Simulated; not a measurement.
# ReFeS2, r2SCANh: a self-consistent calculation at fixed positions

Program: an electronic-structure code (development build), plane waves with its own PAW datasets. The cell is a known structure type with other elements put in, at an estimated volume. It was generated, and needn't be a real material.

## Input

Lengths are in Å, energies in eV and positions fractional. Keys for the starting density, mixing and convergence are left out.

```yaml
crystal:
  lattice:
    - [1.7109023, 2.96336629, 0.0]
    - [-1.7109023, 2.96336629, 0.0]
    - [-1.7109023, 0.98778573, 6.6747647]
  atoms:
    - { symbol: Re, position: [0.1527, 0.6946, 0.4581], spin: 2.0 }
    - { symbol: Fe, position: [0.0, 0.0, 0.0], spin: -4.0 }
    - { symbol: S, position: [0.2703, 0.4594, 0.8109] }
    - { symbol: S, position: [0.7324, 0.5352, 0.1972] }
kpoints:
  mp_grid: { grid: [4, 4, 2], shift: [0, 0, 0] }
magnetization:
  spin_polarized: true
scf:
  occupations: { method: fermi_dirac }
hamiltonian:
  pseudopotentials: { kind: paw }
  xc: r2scanh
basis:
  ecutwfc: 500
```

## Result

The hybrid ran on the mesh above. Its free energy and density were then corrected to a 6×6×3 mesh, by adding the change that an r2SCAN run showed between the two meshes.

- Free energy: -17174.4804 eV per cell, -4293.6201 eV per atom (its zero depends on the PAW datasets)
- Valence electrons: 43
- k-points at the start of the run: 14
- Spin: collinear
- Total spin moment of the cell: about -2.6 μB

Electrons near each atom are the smooth valence density's integral over a sphere (radii in Å: Re 1.40, Fe 1.40, S 1.32). The spheres may overlap, only waves up to 11 Å⁻¹ are summed, and the values aren't ionic charges. The spin moments are the program's own, from other spheres that don't overlap.

| Atom | Electrons | Spin moment, μB |
|---|---|---|
| Re 1 | 13.24 | 0.69 |
| Fe 2 | 15.74 | -3.28 |
| S 3 | 5.60 | -0.11 |
| S 4 | 5.58 | -0.06 |

Long-wave Fourier components of the smooth valence density, as its integral over the cell times exp(-iG·r), in electrons:

| h k l | d, Å | Re | Im |
|---|---|---|---|
| 0 0 1 | 6.675 | 5.60 | -3.40 |
| 0 0 2 | 3.337 | 15.2 | 4.79 |
| 1 0 0 | 2.931 | 15.2 | -6.49 |
| 0 1 1 | 2.931 | 15.2 | -6.49 |
| 1 1 0 | 2.931 | 15.2 | 6.49 |
| 0 1 0 | 2.841 | 3.87 | 7.10 |
| 1 0 -1 | 2.841 | 3.87 | 7.10 |
| 1 1 1 | 2.841 | 3.87 | -7.10 |
| 1 0 1 | 2.550 | 8.42 | 4.21 |
| 0 1 2 | 2.550 | 8.42 | 4.21 |
| 1 1 -1 | 2.550 | 8.42 | -4.21 |
| 0 1 -1 | 2.382 | 8.45 | -6.08 |
| 1 0 -2 | 2.382 | 8.44 | -6.07 |
| 1 1 2 | 2.382 | 8.44 | 6.07 |

This state isn't known to be the ground state. A hybrid can settle in a wrong state on a partly filled d or f shell, so these values are doubtful.
